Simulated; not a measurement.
# K2Au2S2, r2SCAN: a self-consistent calculation at fixed positions

Program: an electronic-structure code (development build), plane waves with its own PAW datasets. The cell matches entry 1510204 of the Crystallography Open Database, at 1.010 times its volume per atom.

## Input

Lengths are in Å, energies in eV and positions fractional. Keys for the starting density, mixing and convergence are left out.

```yaml
crystal:
  lattice:
    - [3.162885, 3.938554, 0.0]
    - [3.162885, -3.938554, 0.0]
    - [0.0, 0.0, -6.542515]
  atoms:
    - { symbol: K, position: [0.373, 0.627, 0.75] }
    - { symbol: K, position: [0.627, 0.373, 0.25] }
    - { symbol: Au, position: [0.0, 0.0, 0.0] }
    - { symbol: Au, position: [0.0, 0.0, 0.5] }
    - { symbol: S, position: [0.792, 0.208, 0.75] }
    - { symbol: S, position: [0.208, 0.792, 0.25] }
kpoints:
  mp_grid: { grid: [4, 4, 3], shift: [0.0, 0.0, 0.5] }
magnetization:
  spin_polarized: false
scf:
  occupations: { method: fermi_dirac, width: 0.0114 }
  lower_state_search: "off"
hamiltonian:
  pseudopotentials: { kind: paw }
  xc: r2scan
basis:
  ecutwfc: 500
```

## Result

- Free energy: -31228.8743 eV per cell, -5204.8124 eV per atom (its zero depends on the PAW datasets)
- Energy extrapolated to zero smearing: -31228.8743 eV per cell
- Valence electrons: 68
- k-points at the start of the run: 14
- Spin: not polarised

Electrons near each atom are the smooth valence density's integral over a sphere (radii in Å: K 1.40, Au 1.40, S 1.32). The spheres may overlap, only waves up to 11 Å⁻¹ are summed, and the values aren't ionic charges.

| Atom | Electrons |
|---|---|
| K 1 | 7.83 |
| K 2 | 7.83 |
| Au 3 | 17.98 |
| Au 4 | 17.98 |
| S 5 | 5.48 |
| S 6 | 5.48 |

Long-wave Fourier components of the smooth valence density, as its integral over the cell times exp(-iG·r), in electrons:

| h k l | d, Å | Re | Im |
|---|---|---|---|
| 0 1 0 | 4.932 | 24.2 | 0.00 |
| 1 0 0 | 4.932 | 24.2 | 0.00 |
| 1 -1 0 | 3.939 | 21.4 | 0.00 |
| 0 1 1 | 3.938 | -1.52 | 0.00 |
| 0 1 -1 | 3.938 | 1.52 | 0.00 |
| 1 0 1 | 3.938 | 1.52 | 0.00 |
| 1 0 -1 | 3.938 | -1.52 | 0.00 |
| 1 -1 1 | 3.374 | -14.2 | 0.00 |
| 1 -1 -1 | 3.374 | 14.2 | 0.00 |
| 0 0 2 | 3.271 | 8.12 | 0.00 |
| 1 1 0 | 3.163 | 40.4 | 0.00 |
| 0 1 2 | 2.726 | 26.8 | 0.00 |
| 0 1 -2 | 2.726 | 26.8 | 0.00 |
| 1 0 2 | 2.726 | 26.8 | 0.00 |

This state isn't known to be the ground state.
